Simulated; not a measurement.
# Ag2Be4, PBE: a self-consistent calculation at fixed positions

Program: an electronic-structure code (development build), plane waves with its own PAW datasets. The cell is disordered. It was generated, and needn't be a real material.

## Input

Lengths are in Å, energies in eV and positions fractional. Keys for the starting density, mixing and convergence are left out.

```yaml
crystal:
  lattice:
    - [3.991521, 0.049393, -0.572018]
    - [-0.206073, 3.56215, 1.00208]
    - [0.762626, -2.933234, 4.124903]
  atoms:
    - { symbol: Ag, position: [0.563035, 0.984464, 0.725696] }
    - { symbol: Ag, position: [0.393477, 0.644772, 0.088421] }
    - { symbol: Be, position: [0.888393, 0.573434, 0.28354] }
    - { symbol: Be, position: [0.053113, 0.065972, 0.986397] }
    - { symbol: Be, position: [0.798944, 0.104146, 0.348683] }
    - { symbol: Be, position: [0.351614, 0.350378, 0.47449] }
kpoints:
  mp_grid: { grid: [5, 5, 4], shift: [0.0, 0.0, 0.5] }
magnetization:
  spin_polarized: false
scf:
  occupations: { method: fermi_dirac }
  lower_state_search: "off"
hamiltonian:
  pseudopotentials: { kind: paw }
  xc: pbe
basis:
  ecutwfc: 420
```

## Result

- Free energy: -15548.5385 eV per cell, -2591.4231 eV per atom (its zero depends on the PAW datasets)
- Energy extrapolated to zero smearing: -15548.5178 eV per cell
- Valence electrons: 46
- k-points at the start of the run: 50
- Spin: not polarised

Electrons near each atom are the smooth valence density's integral over a sphere (radii in Å: Ag 1.40, Be 1.31). The spheres may overlap, only waves up to 11 Å⁻¹ are summed, and the values aren't ionic charges.

| Atom | Electrons |
|---|---|
| Ag 1 | 18.36 |
| Ag 2 | 18.44 |
| Be 3 | 2.40 |
| Be 4 | 2.11 |
| Be 5 | 2.53 |
| Be 6 | 1.91 |

Long-wave Fourier components of the smooth valence density, as its integral over the cell times exp(-iG·r), in electrons:

| h k l | d, Å | Re | Im |
|---|---|---|---|
| 0 0 1 | 4.811 | 10.1 | 4.92 |
| 1 0 0 | 4.019 | -23.9 | -2.86 |
| 0 1 0 | 3.473 | 5.44 | 11.1 |
| 0 1 -1 | 3.423 | -12.6 | -8.70 |
| 1 0 -1 | 3.087 | 2.16 | -0.75 |
| 1 0 1 | 3.082 | -14.2 | -14.7 |
| 1 -1 0 | 2.735 | -9.99 | 17.3 |
| 1 -1 1 | 2.708 | 2.30 | -0.85 |
| 1 1 0 | 2.533 | 0.26 | 0.74 |
| 1 1 -1 | 2.514 | 15.0 | 12.5 |
| 0 1 1 | 2.448 | -3.55 | 20.9 |
| 0 0 2 | 2.406 | -5.30 | -11.9 |
| 0 1 -2 | 2.396 | -20.1 | -0.26 |
| 1 -1 -1 | 2.144 | 0.57 | 14.9 |

This state isn't known to be the ground state.
